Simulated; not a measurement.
# Mo2C3Er2, PBE: a self-consistent calculation at fixed positions

Program: an electronic-structure code (development build), plane waves with its own PAW datasets. The cell is strained, with displaced atoms. It was generated, and needn't be a real material.

## Input

Lengths are in Å, energies in eV and positions fractional. Keys for the starting density, mixing and convergence are left out.

```yaml
crystal:
  lattice:
    - [-0.026807, 3.413015, 0.081613]
    - [5.681345, -1.753331, -0.176124]
    - [2.129386, -0.146138, -5.26365]
  atoms:
    - { symbol: Mo, position: [0.149621, 0.314332, 0.677333] }
    - { symbol: Mo, position: [0.861447, 0.718622, 0.327019] }
    - { symbol: C, position: [0.981657, 0.013416, 0.987335] }
    - { symbol: Er, position: [0.384658, 0.774933, 0.825422] }
    - { symbol: Er, position: [0.577413, 0.236342, 0.167694] }
    - { symbol: C, position: [0.771794, 0.485884, 0.745124] }
    - { symbol: C, position: [0.273311, 0.510673, 0.258012] }
kpoints:
  mp_grid: { grid: [6, 4, 4], shift: [0.5, 0.5, 0.5] }
magnetization:
  spin_polarized: false
scf:
  occupations: { method: fermi_dirac }
  lower_state_search: "off"
hamiltonian:
  pseudopotentials: { kind: paw }
  xc: pbe
basis:
  ecutwfc: 420
```

## Result

- Free energy: -34837.7899 eV per cell, -4976.8271 eV per atom (its zero depends on the PAW datasets)
- Energy extrapolated to zero smearing: -34837.2792 eV per cell
- Valence electrons: 84
- k-points at the start of the run: 48
- Spin: not polarised

Electrons near each atom are the smooth valence density's integral over a sphere (radii in Å: Mo 1.40, C 1.06, Er 1.40). The spheres may overlap, only waves up to 11 Å⁻¹ are summed, and the values aren't ionic charges.

| Atom | Electrons |
|---|---|
| Mo 1 | 13.24 |
| Mo 2 | 12.96 |
| C 3 | 4.03 |
| Er 4 | 20.21 |
| Er 5 | 20.24 |
| C 6 | 3.98 |
| C 7 | 3.84 |

Long-wave Fourier components of the smooth valence density, as its integral over the cell times exp(-iG·r), in electrons:

| h k l | d, Å | Re | Im |
|---|---|---|---|
| 0 0 1 | 5.207 | 10.8 | 0.78 |
| 0 1 0 | 5.204 | -5.52 | 0.18 |
| 0 1 1 | 4.739 | -4.50 | -2.11 |
| 1 0 0 | 3.244 | -12.0 | -3.04 |
| 1 -1 0 | 3.236 | -8.37 | -1.86 |
| 0 1 -1 | 3.114 | 18.5 | -0.96 |
| 1 -1 -1 | 2.984 | 14.7 | 2.87 |
| 1 0 1 | 2.855 | 6.92 | 1.29 |
| 0 1 2 | 2.818 | -26.7 | 1.07 |
| 0 2 1 | 2.817 | -19.2 | 1.14 |
| 1 0 -1 | 2.662 | -30.7 | -2.56 |
| 0 0 2 | 2.603 | -24.0 | -0.02 |
| 0 2 0 | 2.602 | -29.9 | 3.76 |
| 1 -1 1 | 2.561 | -31.8 | -5.26 |

This state isn't known to be the ground state.
